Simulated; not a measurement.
# SSc, a composed functional: a self-consistent calculation at fixed positions

Program: an electronic-structure code (development build), plane waves with its own PAW datasets. The cell is a known structure type with other elements put in, then strained and with its atoms displaced. It was generated, and needn't be a real material.

## Input

Lengths are in Å, energies in eV and positions fractional. Keys for the starting density, mixing and convergence are left out.

```yaml
crystal:
  lattice:
    - [-0.003843, 2.613731, 2.637131]
    - [2.6361, -0.007294, 2.640583]
    - [2.645547, 2.626629, -0.016741]
  atoms:
    - { symbol: S, position: [0.511572, 0.546279, 0.4449] }
    - { symbol: Sc, position: [0.12112, 0.932315, 0.993178] }
kpoints:
  mp_grid: { grid: [6, 6, 6], shift: [0.0, 0.5, 0.0] }
magnetization:
  spin_polarized: false
scf:
  occupations: { method: fermi_dirac, width: 0.0407 }
  lower_state_search: "off"
hamiltonian:
  pseudopotentials: { kind: paw }
  xc: { exchange: { rpw86: 0.81, pbe: 0.19 }, correlation: lda }
basis:
  ecutwfc: 420
```

## Result

- Free energy: -3107.3994 eV per cell, -1553.6997 eV per atom (its zero depends on the PAW datasets)
- Energy extrapolated to zero smearing: -3107.3947 eV per cell
- Valence electrons: 17
- k-points at the start of the run: 108
- Spin: not polarised

Electrons near each atom are the smooth valence density's integral over a sphere (radii in Å: S 1.32, Sc 1.40). The spheres may overlap, only waves up to 11 Å⁻¹ are summed, and the values aren't ionic charges.

| Atom | Electrons |
|---|---|
| S 1 | 5.69 |
| Sc 2 | 9.83 |

Long-wave Fourier components of the smooth valence density, as its integral over the cell times exp(-iG·r), in electrons:

| h k l | d, Å | Re | Im |
|---|---|---|---|
| 0 0 1 | 3.061 | 3.81 | -0.71 |
| 0 1 0 | 3.046 | 3.20 | 3.55 |
| 1 0 0 | 3.041 | 1.87 | -4.32 |
| 1 1 1 | 3.035 | 3.37 | -1.84 |
| 1 1 0 | 2.647 | 7.43 | -2.65 |
| 0 1 1 | 2.643 | 7.25 | 2.71 |
| 1 0 1 | 2.624 | 6.25 | -3.15 |
| 1 0 -1 | 1.875 | 3.18 | -2.96 |
| 0 1 -1 | 1.871 | 3.91 | 1.01 |
| 1 2 1 | 1.866 | 4.28 | 0.31 |
| 1 1 2 | 1.864 | 4.08 | -0.70 |
| 1 -1 0 | 1.860 | 1.94 | -3.28 |
| 2 1 1 | 1.856 | 2.38 | -3.22 |
| 1 1 -1 | 1.601 | 2.56 | -0.96 |

This state isn't known to be the ground state.
